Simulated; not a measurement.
# H4PtNa2, r2SCAN: a self-consistent calculation at fixed positions

Program: an electronic-structure code (development build), plane waves with its own PAW datasets. The cell matches entry 8104240 of the Crystallography Open Database, at 1.037 times its volume per atom.

## Input

Lengths are in Å, energies in eV and positions fractional. Keys for the starting density, mixing and convergence are left out.

```yaml
crystal:
  lattice:
    - [-2.667413, 2.667413, 3.441823]
    - [2.667413, -2.667413, 3.441823]
    - [2.667413, 2.667413, -3.441823]
  atoms:
    - { symbol: H, position: [0.214, 0.214, 0.428] }
    - { symbol: H, position: [0.214, 0.786, 0.0] }
    - { symbol: H, position: [0.786, 0.786, 0.572] }
    - { symbol: H, position: [0.786, 0.214, 0.0] }
    - { symbol: Pt, position: [0.0, 0.0, 0.0] }
    - { symbol: Na, position: [0.75, 0.25, 0.5] }
    - { symbol: Na, position: [0.25, 0.75, 0.5] }
kpoints:
  mp_grid: { grid: [4, 4, 5], shift: [0.0, 0.0, 0.0] }
magnetization:
  spin_polarized: false
scf:
  occupations: { method: fermi_dirac }
  lower_state_search: "off"
hamiltonian:
  pseudopotentials: { kind: paw }
  xc: r2scan
basis:
  ecutwfc: 500
```

## Result

- Free energy: -15580.8504 eV per cell, -2225.8358 eV per atom (its zero depends on the PAW datasets)
- Energy extrapolated to zero smearing: -15580.8504 eV per cell
- Valence electrons: 40
- k-points at the start of the run: 27
- Spin: not polarised

Electrons near each atom are the smooth valence density's integral over a sphere (radii in Å: H 0.66, Pt 1.40, Na 1.40). The spheres may overlap, only waves up to 11 Å⁻¹ are summed, and the values aren't ionic charges.

| Atom | Electrons |
|---|---|
| H 1 | 0.73 |
| H 2 | 0.73 |
| H 3 | 0.73 |
| H 4 | 0.73 |
| Pt 5 | 17.50 |
| Na 6 | 8.22 |
| Na 7 | 8.22 |

Long-wave Fourier components of the smooth valence density, as the integral over the cell of the density times exp(-iG·r), in electrons:

| h k l | d, Å | Re | Im |
|---|---|---|---|
| 0 1 0 | 4.217 | 14.6 | 0.00 |
| 0 1 -1 | 4.217 | 14.6 | 0.00 |
| 1 0 0 | 4.217 | 14.6 | 0.00 |
| 1 0 -1 | 4.217 | 14.6 | 0.00 |
| 0 0 1 | 3.772 | -1.30 | 0.00 |
| 1 -1 0 | 3.772 | -1.30 | 0.00 |
| 1 1 -1 | 3.442 | 1.33 | 0.00 |
| 1 -1 1 | 2.667 | 19.9 | 0.00 |
| 1 -1 -1 | 2.667 | 19.9 | 0.00 |
| 0 2 -1 | 2.543 | 21.5 | 0.00 |
| 1 1 0 | 2.543 | 21.5 | 0.00 |
| 1 1 -2 | 2.543 | 21.5 | 0.00 |
| 2 0 -1 | 2.543 | 21.5 | 0.00 |
| 0 1 1 | 2.254 | 7.20 | 0.00 |

This state isn't known to be the ground state.
